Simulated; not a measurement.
# La3Tl, r2SCAN: a self-consistent calculation at fixed positions

Program: an electronic-structure code (development build), plane waves with its own PAW datasets. The cell is a crystal's, with a point defect. It was generated, and needn't be a real material.

## Input

Lengths are in Å, energies in eV and positions fractional. Keys for the starting density, mixing and convergence are left out.

```yaml
crystal:
  lattice:
    - [5.078376, -0.00263, -0.022048]
    - [-0.00263, 5.076309, 0.074532]
    - [-0.022048, 0.074532, 5.018413]
  atoms:
    - { symbol: La, position: [0.005657, 0.477916, 0.518369] }
    - { symbol: Tl, position: [0.498128, 0.012487, 0.468907] }
    - { symbol: La, position: [0.49712, 0.510612, 0.998843] }
    - { symbol: La, position: [0.007118, 0.976858, 0.002413] }
kpoints:
  mp_grid: { grid: [4, 4, 4], shift: [0.5, 0.0, 0.0] }
magnetization:
  spin_polarized: false
scf:
  occupations: { method: cold, width: 0.0376 }
  lower_state_search: "off"
hamiltonian:
  pseudopotentials: { kind: paw }
  xc: r2scan
basis:
  ecutwfc: 500
```

## Result

- Free energy: -30253.7747 eV per cell, -7563.4437 eV per atom (its zero depends on the PAW datasets)
- Energy extrapolated to zero smearing: -30253.7740 eV per cell
- Valence electrons: 46
- k-points at the start of the run: 32
- Spin: not polarised

Electrons near each atom are the smooth valence density's integral over a sphere (radii in Å: La 1.40, Tl 1.40). The spheres may overlap, only waves up to 11 Å⁻¹ are summed, and the values aren't ionic charges.

| Atom | Electrons |
|---|---|
| La 1 | 8.29 |
| Tl 2 | 11.40 |
| La 3 | 8.28 |
| La 4 | 8.29 |

Long-wave Fourier components of the smooth valence density, as its integral over the cell times exp(-iG·r), in electrons:

| h k l | d, Å | Re | Im |
|---|---|---|---|
| 1 0 0 | 5.078 | -2.89 | -0.86 |
| 0 1 0 | 5.075 | 2.89 | -0.27 |
| 0 0 1 | 5.017 | -2.67 | -1.22 |
| 0 1 1 | 3.622 | -3.11 | 0.13 |
| 1 -1 0 | 3.591 | -3.16 | -0.39 |
| 1 1 0 | 3.588 | -3.14 | 0.30 |
| 1 0 -1 | 3.584 | 3.03 | -2.13 |
| 1 0 1 | 3.553 | 3.04 | 2.02 |
| 0 1 -1 | 3.516 | -3.12 | 4.62 |
| 1 -1 -1 | 2.958 | 18.2 | -1.31 |
| 1 1 1 | 2.939 | 18.0 | 0.99 |
| 1 1 -1 | 2.898 | 17.3 | -0.69 |
| 1 -1 1 | 2.883 | 17.0 | 0.40 |
| 2 0 0 | 2.539 | 14.1 | -0.24 |

This state isn't known to be the ground state.
